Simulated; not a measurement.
# Cr2Sc4N6, PBE: a self-consistent calculation at fixed positions

Program: an electronic-structure code (development build), plane waves with its own PAW datasets. The cell is a known structure type with other elements put in, at an estimated volume. It was generated, and needn't be a real material.

## Input

Lengths are in Å, energies in eV and positions fractional. Keys for the starting density, mixing and convergence are left out.

```yaml
crystal:
  lattice:
    - [5.290992, 0.0, 0.0]
    - [2.390397, 4.894318, 0.0]
    - [2.256144, 0.901368, 5.514335]
  atoms:
    - { symbol: Cr, position: [0.14697, 0.44012, 0.80981] }
    - { symbol: Cr, position: [0.85303, 0.55988, 0.19019] }
    - { symbol: Sc, position: [0.58797, 0.68437, 0.67601] }
    - { symbol: Sc, position: [0.41203, 0.31563, 0.32399] }
    - { symbol: Sc, position: [0.15483, 0.95071, 0.19622] }
    - { symbol: Sc, position: [0.84517, 0.04929, 0.80378] }
    - { symbol: "N", position: [0.3941, 0.1319, 0.7533] }
    - { symbol: "N", position: [0.6059, 0.8681, 0.2467] }
    - { symbol: "N", position: [0.0949, 0.6718, 0.5725] }
    - { symbol: "N", position: [0.9051, 0.3282, 0.4275] }
    - { symbol: "N", position: [0.1901, 0.604, 0.0074] }
    - { symbol: "N", position: [0.8099, 0.396, 0.9926] }
kpoints:
  mp_grid: { grid: [4, 4, 3], shift: [0.5, 0.5, 0.5] }
magnetization:
  spin_polarized: false
scf:
  occupations: { method: fermi_dirac, width: 0.1136 }
  lower_state_search: "off"
hamiltonian:
  pseudopotentials: { kind: paw }
  xc: pbe
basis:
  ecutwfc: 420
```

## Result

- Free energy: -17614.3194 eV per cell, -1467.8599 eV per atom (its zero depends on the PAW datasets)
- Energy extrapolated to zero smearing: -17614.2056 eV per cell
- Valence electrons: 102
- k-points at the start of the run: 24
- Spin: not polarised

Electrons near each atom are the smooth valence density's integral over a sphere (radii in Å: Cr 1.40, Sc 1.40, N 1.02). The spheres may overlap, only waves up to 11 Å⁻¹ are summed, and the values aren't ionic charges.

| Atom | Electrons |
|---|---|
| Cr 1 | 16.42 |
| Cr 2 | 16.42 |
| Sc 3 | 9.62 |
| Sc 4 | 9.62 |
| Sc 5 | 9.60 |
| Sc 6 | 9.60 |
| N 7 | 5.03 |
| N 8 | 5.03 |
| N 9 | 5.08 |
| N 10 | 5.08 |
| N 11 | 5.07 |
| N 12 | 5.07 |

Long-wave Fourier components of the smooth valence density, as its integral over the cell times exp(-iG·r), in electrons:

| h k l | d, Å | Re | Im |
|---|---|---|---|
| 0 0 1 | 5.514 | 7.92 | 0.00 |
| 0 1 0 | 4.830 | -17.5 | 0.00 |
| 1 0 0 | 4.559 | 12.6 | 0.00 |
| 1 1 1 | 4.240 | -11.1 | 0.00 |
| 1 1 0 | 4.173 | -13.8 | 0.00 |
| 1 0 1 | 4.137 | 14.1 | 0.00 |
| 0 1 1 | 3.964 | -0.38 | 0.00 |
| 0 1 -1 | 3.374 | -5.08 | 0.00 |
| 1 0 -1 | 3.107 | 5.13 | 0.00 |
| 1 1 2 | 2.892 | -1.34 | 0.00 |
| 1 -1 0 | 2.834 | -3.56 | 0.00 |
| 1 1 -1 | 2.829 | 8.07 | 0.00 |
| 0 0 2 | 2.757 | -25.2 | 0.00 |
| 1 0 2 | 2.727 | 8.95 | 0.00 |

This state isn't known to be the ground state.
